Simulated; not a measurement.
# La2In2Pd4, PBE: a self-consistent calculation at fixed positions

Program: an electronic-structure code (development build), plane waves with its own PAW datasets. The cell is strained, with displaced atoms. It was generated, and needn't be a real material.

## Input

Lengths are in Å, energies in eV and positions fractional. Keys for the starting density, mixing and convergence are left out.

```yaml
crystal:
  lattice:
    - [2.171237, 3.992351, -0.056384]
    - [-2.372099, 4.108319, -0.058697]
    - [0.00466, -0.133814, 9.456583]
  atoms:
    - { symbol: La, position: [0.345751, 0.299005, 0.242598] }
    - { symbol: La, position: [0.666101, 0.650886, 0.756563] }
    - { symbol: In, position: [0.979941, 0.044265, 0.001655] }
    - { symbol: In, position: [0.99188, 0.010471, 0.507819] }
    - { symbol: Pd, position: [0.334259, 0.340854, 0.579921] }
    - { symbol: Pd, position: [0.64041, 0.665402, 0.077549] }
    - { symbol: Pd, position: [0.305221, 0.360451, 0.919881] }
    - { symbol: Pd, position: [0.693142, 0.649499, 0.428546] }
kpoints:
  mp_grid: { grid: [5, 5, 2], shift: [0.5, 0.0, 0.0] }
magnetization:
  spin_polarized: false
scf:
  occupations: { method: fermi_dirac }
  lower_state_search: "off"
hamiltonian:
  pseudopotentials: { kind: paw }
  xc: pbe
basis:
  ecutwfc: 420
```

## Result

- Free energy: -51593.1407 eV per cell, -6449.1426 eV per atom (its zero depends on the PAW datasets)
- Energy extrapolated to zero smearing: -51593.0700 eV per cell
- Valence electrons: 120
- k-points at the start of the run: 26
- Spin: not polarised

Electrons near each atom are the smooth valence density's integral over a sphere (radii in Å: La 1.40, In 1.40, Pd 1.40). The spheres may overlap, only waves up to 11 Å⁻¹ are summed, and the values aren't ionic charges.

| Atom | Electrons |
|---|---|
| La 1 | 8.22 |
| La 2 | 8.25 |
| In 3 | 11.66 |
| In 4 | 11.61 |
| Pd 5 | 17.34 |
| Pd 6 | 17.39 |
| Pd 7 | 17.37 |
| Pd 8 | 17.32 |

Long-wave Fourier components of the smooth valence density, as the integral over the cell of the density times exp(-iG·r), in electrons:

| h k l | d, Å | Re | Im |
|---|---|---|---|
| 0 0 1 | 9.454 | 0.56 | 1.53 |
| 0 0 2 | 4.727 | 40.2 | -1.95 |
| 0 1 0 | 4.046 | -19.1 | -3.21 |
| 1 1 0 | 4.045 | -13.6 | -2.60 |
| 1 0 0 | 3.876 | -13.2 | 0.55 |
| 1 1 -1 | 3.758 | 14.6 | -3.25 |
| 0 1 -1 | 3.739 | -11.6 | 1.60 |
| 0 1 1 | 3.701 | 10.5 | -2.76 |
| 1 1 1 | 3.682 | -11.3 | -2.00 |
| 1 0 -1 | 3.604 | -14.4 | -3.61 |
| 1 0 1 | 3.570 | 11.2 | -1.18 |
| 0 0 3 | 3.151 | -2.48 | 1.21 |
| 1 1 -2 | 3.117 | 7.84 | 1.07 |
| 0 1 -2 | 3.096 | 4.04 | 1.95 |

This state isn't known to be the ground state.
